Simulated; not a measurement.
# Se4ClInCd, PBE: a self-consistent calculation at fixed positions

Program: an electronic-structure code (development build), plane waves with its own PAW datasets. The cell is a slab in vacuum. It was generated, and needn't be a real material.

## Input

Lengths are in Å, energies in eV and positions fractional. Keys for the starting density, mixing and convergence are left out.

```yaml
crystal:
  lattice:
    - [4.08313, 0.0, 0.0]
    - [-0.005293, -13.341395, 0.0]
    - [0.0, 0.0, 11.137035]
  atoms:
    - { symbol: Se, position: [0.614537, 0.338892, 0.262316] }
    - { symbol: Se, position: [0.058707, 0.087605, 0.152387] }
    - { symbol: Cl, position: [0.045549, 0.290547, 0.14988] }
    - { symbol: In, position: [0.086688, 0.810444, 0.164354] }
    - { symbol: Cd, position: [0.588193, 0.532874, 0.284532] }
    - { symbol: Se, position: [0.540552, 0.927775, 0.064536] }
    - { symbol: Se, position: [0.051565, 0.635676, 0.156194] }
kpoints:
  mp_grid: { grid: [5, 2, 1], shift: [0.5, 0.0, 0.0] }
magnetization:
  spin_polarized: false
scf:
  occupations: { method: fermi_dirac }
  lower_state_search: "off"
hamiltonian:
  pseudopotentials: { kind: paw }
  xc: pbe
basis:
  ecutwfc: 420
```

## Result

- Free energy: -36805.7024 eV per cell, -5257.9575 eV per atom (its zero depends on the PAW datasets)
- Energy extrapolated to zero smearing: -36805.6357 eV per cell
- Valence electrons: 104
- k-points at the start of the run: 6
- Spin: not polarised

Electrons near each atom are the smooth valence density's integral over a sphere (radii in Å: Se 1.40, Cl 1.28, In 1.40, Cd 1.40). The spheres may overlap, only waves up to 11 Å⁻¹ are summed, and the values aren't ionic charges.

| Atom | Electrons |
|---|---|
| Se 1 | 14.88 |
| Se 2 | 14.58 |
| Cl 3 | 6.14 |
| In 4 | 11.45 |
| Cd 5 | 18.61 |
| Se 6 | 14.72 |
| Se 7 | 15.03 |

Long-wave Fourier components of the smooth valence density, as its integral over the cell times exp(-iG·r), in electrons:

| h k l | d, Å | Re | Im |
|---|---|---|---|
| 0 1 0 | 13.341 | -7.23 | 6.14 |
| 0 0 1 | 11.137 | 36.7 | -81.8 |
| 0 1 1 | 8.550 | 21.3 | 26.0 |
| 0 1 -1 | 8.550 | 19.2 | -5.70 |
| 0 2 0 | 6.671 | 10.5 | 0.37 |
| 0 2 1 | 5.723 | -2.60 | -4.87 |
| 0 2 -1 | 5.723 | 4.06 | 7.09 |
| 0 0 2 | 5.569 | -37.0 | -41.8 |
| 0 1 2 | 5.139 | 40.2 | -13.9 |
| 0 1 -2 | 5.139 | 17.9 | 29.7 |
| 0 3 0 | 4.447 | 7.25 | 14.5 |
| 0 2 2 | 4.275 | -5.44 | 12.3 |
| 0 2 -2 | 4.275 | 7.20 | 0.68 |
| 0 3 1 | 4.130 | 14.5 | 1.56 |

This state isn't known to be the ground state.
